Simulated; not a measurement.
# NdAs2, r2SCAN with spin-orbit coupling: a self-consistent calculation at fixed positions

Program: an electronic-structure code (development build), plane waves with its own PAW datasets. The cell is a crystal's, with a point defect. It was generated, and needn't be a real material.

## Input

Lengths are in Å, energies in eV and positions fractional. Keys for the starting density, mixing and convergence are left out.

```yaml
crystal:
  lattice:
    - [-2.840455, 0.007638, 2.905951]
    - [2.943171, 0.042384, 3.008667]
    - [0.034746, 6.016135, 0.050023]
  atoms:
    - { symbol: Nd, position: [0.450064, 0.531247, 0.431629], spin: 3, spin_axis: [0.00578, 0.99995, 0.00831] }
    - { symbol: As, position: [0.019795, 0.990264, 0.506195] }
    - { symbol: As, position: [0.570757, 0.548214, 0.013126] }
kpoints:
  mp_grid: { grid: [5, 4, 3], shift: [0.0, 0.0, 0.5] }
magnetization:
  noncollinear: true
  spin_orbit: true
scf:
  occupations: { method: fermi_dirac, width: 0.1267 }
hamiltonian:
  pseudopotentials: { kind: paw_fr }
  xc: r2scan
basis:
  ecutwfc: 500
```

## Result

- Free energy: -17052.0677 eV per cell, -5684.0226 eV per atom (its zero depends on the PAW datasets)
- Energy extrapolated to zero smearing: -17051.9778 eV per cell
- Valence electrons: 44
- k-points at the start of the run: 60
- Spin: spinor wavefunctions
- Total spin moment of the cell: about (0.0, 2.9, 0.0) μB

Electrons near each atom are the smooth valence density's integral over a sphere (radii in Å: Nd 1.40, As 1.40). The spheres may overlap, only waves up to 11 Å⁻¹ are summed, and the values aren't ionic charges. The spin moments are the program's own, under a smooth weight round each atom that overlaps its neighbours', so an atom can show some of a neighbour's spin and they needn't add up to the total.

| Atom | Electrons | Spin moment (x, y, z), μB |
|---|---|---|
| Nd 1 | 11.63 | 0.02, 2.80, 0.02 |
| As 2 | 14.04 | 0.00, -0.14, 0.00 |
| As 3 | 13.76 | 0.00, 0.06, 0.00 |

Long-wave Fourier components of the smooth valence density, as its integral over the cell times exp(-iG·r), in electrons:

| h k l | d, Å | Re | Im |
|---|---|---|---|
| 0 0 1 | 6.015 | -10.2 | -5.24 |
| 0 1 0 | 4.207 | -8.27 | 6.12 |
| 1 0 0 | 4.062 | -7.27 | 0.87 |
| 0 1 1 | 3.480 | -13.6 | 5.63 |
| 0 1 -1 | 3.416 | -15.3 | -3.21 |
| 1 0 1 | 3.372 | -14.5 | 12.3 |
| 1 0 -1 | 3.361 | -13.4 | 3.85 |
| 0 0 2 | 3.008 | 24.3 | 2.51 |
| 1 1 0 | 2.956 | 23.6 | -6.67 |
| 1 -1 0 | 2.890 | 24.7 | -0.20 |
| 1 1 1 | 2.670 | -7.70 | -8.86 |
| 1 1 -1 | 2.636 | -7.08 | -3.63 |
| 1 -1 -1 | 2.617 | -5.23 | 0.51 |
| 1 -1 1 | 2.594 | -3.07 | -4.36 |

This state isn't known to be the ground state. An open f shell has many self-consistent states, and a run often ends in a higher one.
